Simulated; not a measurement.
# Os2P4, r2SCAN: a self-consistent calculation at fixed positions

Program: an electronic-structure code (development build), plane waves with its own PAW datasets. The cell is a slab in vacuum. It was generated, and needn't be a real material.

## Input

Lengths are in Å, energies in eV and positions fractional. Keys for the starting density, mixing and convergence are left out.

```yaml
crystal:
  lattice:
    - [2.9475, 0.0, 0.0]
    - [0.135299, 5.022133, 0.0]
    - [0.0, 0.0, 13.442952]
  atoms:
    - { symbol: Os, position: [0.016597, 0.018011, 0.106422] }
    - { symbol: Os, position: [0.608546, 0.547425, 0.320291] }
    - { symbol: P, position: [0.944332, 0.196802, 0.27163] }
    - { symbol: P, position: [0.006372, 0.863276, 0.358472] }
    - { symbol: P, position: [0.530328, 0.628388, 0.171279] }
    - { symbol: P, position: [0.479913, 0.302375, 0.051182] }
kpoints:
  mp_grid: { grid: [6, 4, 1], shift: [0.0, 0.0, 0.0] }
magnetization:
  spin_polarized: false
scf:
  occupations: { method: fermi_dirac }
  lower_state_search: "off"
hamiltonian:
  pseudopotentials: { kind: paw }
  xc: r2scan
basis:
  ecutwfc: 500
```

## Result

- Free energy: -25828.8573 eV per cell, -4304.8095 eV per atom (its zero depends on the PAW datasets)
- Energy extrapolated to zero smearing: -25828.8232 eV per cell
- Valence electrons: 52
- k-points at the start of the run: 14
- Spin: not polarised

Electrons near each atom are the smooth valence density's integral over a sphere (radii in Å: Os 1.40, P 1.39). The spheres may overlap, only waves up to 11 Å⁻¹ are summed, and the values aren't ionic charges.

| Atom | Electrons |
|---|---|
| Os 1 | 15.27 |
| Os 2 | 15.87 |
| P 3 | 5.43 |
| P 4 | 5.48 |
| P 5 | 5.26 |
| P 6 | 5.23 |

Long-wave Fourier components of the smooth valence density, as the integral over the cell of the density times exp(-iG·r), in electrons:

| h k l | d, Å | Re | Im |
|---|---|---|---|
| 0 0 1 | 13.443 | 8.67 | -37.7 |
| 0 0 2 | 6.721 | -9.42 | -3.64 |
| 0 1 0 | 5.022 | 0.40 | 0.88 |
| 0 1 1 | 4.705 | 13.6 | -3.12 |
| 0 1 -1 | 4.705 | 8.73 | -8.42 |
| 0 0 3 | 4.481 | 9.29 | -8.89 |
| 0 1 2 | 4.023 | 3.46 | -19.1 |
| 0 1 -2 | 4.023 | 14.0 | 11.8 |
| 0 0 4 | 3.361 | -11.4 | -16.6 |
| 0 1 3 | 3.344 | -12.2 | -9.82 |
| 0 1 -3 | 3.344 | -10.0 | 12.5 |
| 1 0 0 | 2.946 | 1.91 | 5.43 |
| 1 0 1 | 2.878 | 11.3 | -3.28 |
| 1 0 -1 | 2.878 | 0.89 | -2.99 |

This state isn't known to be the ground state.
